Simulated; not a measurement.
# As2O6Ba6Ge2, a composed functional: a self-consistent calculation at fixed positions

Program: an electronic-structure code (development build), plane waves with its own PAW datasets. The cell is a known structure type with other elements put in, at an estimated volume. It was generated, and needn't be a real material.

## Input

Lengths are in Å, energies in eV and positions fractional. Keys for the starting density, mixing and convergence are left out.

```yaml
crystal:
  lattice:
    - [5.653223, 0.0, 0.0]
    - [-2.826612, 4.895837, 0.0]
    - [0.0, 0.0, 13.914211]
  atoms:
    - { symbol: As, position: [0.0, 0.0, 0.0] }
    - { symbol: As, position: [0.0, 0.0, 0.5] }
    - { symbol: O, position: [0.5225, 0.045, 0.25] }
    - { symbol: O, position: [0.4775, 0.5225, 0.75] }
    - { symbol: O, position: [0.955, 0.4775, 0.25] }
    - { symbol: O, position: [0.4775, 0.955, 0.75] }
    - { symbol: O, position: [0.5225, 0.4775, 0.25] }
    - { symbol: O, position: [0.045, 0.5225, 0.75] }
    - { symbol: Ba, position: [0.33333, 0.66667, 0.09945] }
    - { symbol: Ba, position: [0.66666, 0.33333, 0.59945] }
    - { symbol: Ba, position: [0.33333, 0.66667, 0.40055] }
    - { symbol: Ba, position: [0.66667, 0.33334, 0.90055] }
    - { symbol: Ge, position: [0.33333, 0.66667, 0.75] }
    - { symbol: Ge, position: [0.66666, 0.33333, 0.25] }
    - { symbol: Ba, position: [0.0, 0.0, 0.25] }
    - { symbol: Ba, position: [0.0, 0.0, 0.75] }
kpoints:
  mp_grid: { grid: [4, 4, 2], shift: [0.0, 0.0, 0.5] }
magnetization:
  spin_polarized: false
scf:
  occupations: { method: cold, width: 0.0115 }
  lower_state_search: "off"
hamiltonian:
  pseudopotentials: { kind: paw }
  xc: { exchange: { rpw86: 0.64, slater: 0.36 }, correlation: lyp }
basis:
  ecutwfc: 420
```

## Result

- Free energy: -56973.6795 eV per cell, -3560.8550 eV per atom (its zero depends on the PAW datasets)
- Energy extrapolated to zero smearing: -56973.6792 eV per cell
- Valence electrons: 154
- k-points at the start of the run: 4
- Spin: not polarised

Electrons near each atom are the smooth valence density's integral over a sphere (radii in Å: As 1.40, O 0.95, Ba 1.40, Ge 1.40). The spheres may overlap, only waves up to 11 Å⁻¹ are summed, and the values aren't ionic charges.

| Atom | Electrons |
|---|---|
| As 1 | 13.97 |
| As 2 | 13.97 |
| O 3 | 6.17 |
| O 4 | 6.17 |
| O 5 | 6.17 |
| O 6 | 6.17 |
| O 7 | 6.17 |
| O 8 | 6.17 |
| Ba 9 | 7.35 |
| Ba 10 | 7.35 |
| Ba 11 | 7.35 |
| Ba 12 | 7.35 |
| Ge 13 | 19.35 |
| Ge 14 | 19.35 |
| Ba 15 | 7.40 |
| Ba 16 | 7.40 |

Long-wave Fourier components of the smooth valence density, as its integral over the cell times exp(-iG·r), in electrons:

| h k l | d, Å | Re | Im |
|---|---|---|---|
| 0 0 2 | 6.957 | -37.6 | 0.00 |
| 0 1 0 | 4.896 | 3.08 | 0.00 |
| 1 0 0 | 4.896 | 3.08 | 0.00 |
| 1 -1 0 | 4.896 | 3.08 | 0.00 |
| 0 1 1 | 4.618 | -13.7 | 0.00 |
| 0 1 -1 | 4.618 | 13.7 | 0.00 |
| 1 0 1 | 4.618 | 13.7 | 0.00 |
| 1 0 -1 | 4.618 | -13.7 | 0.00 |
| 1 -1 1 | 4.618 | -13.7 | 0.00 |
| 1 -1 -1 | 4.618 | 13.7 | 0.00 |
| 0 1 2 | 4.004 | 31.8 | 0.00 |
| 0 1 -2 | 4.004 | 31.8 | 0.00 |
| 1 0 2 | 4.004 | 31.8 | 0.00 |
| 1 0 -2 | 4.004 | 31.8 | 0.00 |

This state isn't known to be the ground state.
